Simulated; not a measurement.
# CsHgFe3, r2SCAN +U: a self-consistent calculation at fixed positions

Program: an electronic-structure code (development build), plane waves with its own PAW datasets. The cell is a known structure type with other elements put in, then strained and with its atoms displaced. It was generated, and needn't be a real material.

## Input

Lengths are in Å, energies in eV and positions fractional. Keys for the starting density, mixing and convergence are left out.

```yaml
crystal:
  lattice:
    - [4.708906, -0.004464, 0.027806]
    - [-0.004464, 4.752228, -0.045816]
    - [0.027806, -0.045816, 4.648864]
  atoms:
    - { symbol: Cs, position: [0.978808, 0.975144, 0.990073] }
    - { symbol: Hg, position: [0.515971, 0.456012, 0.475724] }
    - { symbol: Fe, position: [0.01014, 0.508071, 0.490927] }
    - { symbol: Fe, position: [0.504102, 0.012071, 0.472984] }
    - { symbol: Fe, position: [0.482883, 0.498196, 0.021164] }
kpoints:
  mp_grid: { grid: [4, 4, 4], shift: [0.0, 0.0, 0.5] }
magnetization:
  spin_polarized: false
scf:
  occupations: { method: cold, width: 0.038 }
  lower_state_search: "off"
hamiltonian:
  pseudopotentials: { kind: paw }
  xc: r2scan
  hubbard:
    projectors: all-electron-ortho-atomic
    sites: [{ species: Fe, l: d, u: 7.46, j: 0.66 }]
basis:
  ecutwfc: 500
```

## Result

- Free energy: -32946.1980 eV per cell, -6589.2396 eV per atom (its zero depends on the PAW datasets)
- Energy extrapolated to zero smearing: -32946.1982 eV per cell
- Valence electrons: 77
- k-points at the start of the run: 32
- Spin: not polarised

Electrons near each atom are the smooth valence density's integral over a sphere (radii in Å: Cs 1.40, Hg 1.40, Fe 1.40). The spheres may overlap, only waves up to 11 Å⁻¹ are summed, and the values aren't ionic charges.

| Atom | Electrons |
|---|---|
| Cs 1 | 6.77 |
| Hg 2 | 19.65 |
| Fe 3 | 15.44 |
| Fe 4 | 15.74 |
| Fe 5 | 15.71 |

Eigenvalues of the Hubbard occupation matrices (for one spin):

- Fe 3 3d: 0.10 0.22 0.98 0.99 0.99
- Fe 4 3d: 0.09 0.31 0.97 0.99 0.99
- Fe 5 3d: 0.10 0.30 0.98 0.99 0.99

Long-wave Fourier components of the smooth valence density, as its integral over the cell times exp(-iG·r), in electrons:

| h k l | d, Å | Re | Im |
|---|---|---|---|
| 0 1 0 | 4.752 | -24.0 | -4.14 |
| 1 0 0 | 4.709 | -24.5 | 0.39 |
| 0 0 1 | 4.648 | -24.1 | -7.07 |
| 0 1 -1 | 3.356 | 5.44 | 1.93 |
| 1 -1 0 | 3.347 | 4.19 | -4.36 |
| 1 1 0 | 3.342 | 4.84 | 7.41 |
| 1 0 1 | 3.328 | 4.87 | 3.52 |
| 0 1 1 | 3.291 | 3.87 | 6.81 |
| 1 0 -1 | 3.288 | 4.81 | -6.88 |
| 1 -1 1 | 2.745 | 23.4 | 5.10 |
| 1 1 -1 | 2.720 | 22.3 | -1.78 |
| 1 1 1 | 2.707 | 23.5 | -2.93 |
| 1 -1 -1 | 2.688 | 24.1 | 5.89 |
| 0 2 0 | 2.376 | 38.8 | 3.35 |

A later search on this cell and these settings reached a state 12 meV per atom lower, so the state above isn't the ground state.
